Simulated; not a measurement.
# BeK3As2La, r2SCAN: a self-consistent calculation at fixed positions

Program: an electronic-structure code (development build), plane waves with its own PAW datasets. The cell is a crystal's, with a point defect. It was generated, and needn't be a real material.

## Input

Lengths are in Å, energies in eV and positions fractional. Keys for the starting density, mixing and convergence are left out.

```yaml
crystal:
  lattice:
    - [2.853234, 4.941684, 0.054389]
    - [-2.795657, 4.908442, 0.035327]
    - [0.009665, -3.204956, 8.483978]
  atoms:
    - { symbol: Be, position: [0.949108, 0.063336, 0.972181] }
    - { symbol: K, position: [0.397522, 0.401597, 0.122812] }
    - { symbol: K, position: [0.652222, 0.551128, 0.845039] }
    - { symbol: As, position: [0.111506, 0.11696, 0.263092] }
    - { symbol: As, position: [0.961426, 0.915148, 0.774901] }
    - { symbol: K, position: [0.186139, 0.227921, 0.622742] }
    - { symbol: La, position: [0.783425, 0.788826, 0.374957] }
kpoints:
  mp_grid: { grid: [4, 4, 2], shift: [0.0, 0.5, 0.0] }
magnetization:
  spin_polarized: false
scf:
  occupations: { method: fermi_dirac, width: 0.032 }
  lower_state_search: "off"
hamiltonian:
  pseudopotentials: { kind: paw }
  xc: r2scan
basis:
  ecutwfc: 500
```

## Result

- Free energy: -20715.4816 eV per cell, -2959.3545 eV per atom (its zero depends on the PAW datasets)
- Energy extrapolated to zero smearing: -20715.4747 eV per cell
- Valence electrons: 70
- k-points at the start of the run: 16
- Spin: not polarised

Electrons near each atom are the smooth valence density's integral over a sphere (radii in Å: Be 1.31, K 1.40, As 1.40, La 1.40). The spheres may overlap, only waves up to 11 Å⁻¹ are summed, and the values aren't ionic charges.

| Atom | Electrons |
|---|---|
| Be 1 | 2.58 |
| K 2 | 7.84 |
| K 3 | 7.88 |
| As 4 | 13.97 |
| As 5 | 14.36 |
| K 6 | 7.86 |
| La 7 | 8.09 |

Long-wave Fourier components of the smooth valence density, as its integral over the cell times exp(-iG·r), in electrons:

| h k l | d, Å | Re | Im |
|---|---|---|---|
| 0 0 1 | 8.513 | 0.61 | 0.25 |
| 1 0 0 | 4.849 | 18.1 | -2.80 |
| 1 1 -1 | 4.819 | 20.6 | -4.35 |
| 0 1 0 | 4.792 | 12.2 | -4.34 |
| 1 1 0 | 4.623 | 4.29 | -4.32 |
| 1 0 -1 | 4.572 | 3.16 | -2.55 |
| 0 1 -1 | 4.550 | 2.85 | 0.09 |
| 0 0 2 | 4.256 | -24.7 | 5.62 |
| 1 0 1 | 3.928 | -15.3 | 5.56 |
| 0 1 1 | 3.881 | -16.2 | 0.13 |
| 1 1 -2 | 3.865 | -14.3 | 2.53 |
| 1 1 1 | 3.578 | 3.97 | 10.1 |
| 0 1 -2 | 3.521 | 1.07 | -3.81 |
| 1 0 -2 | 3.519 | 0.67 | -2.53 |

This state isn't known to be the ground state.
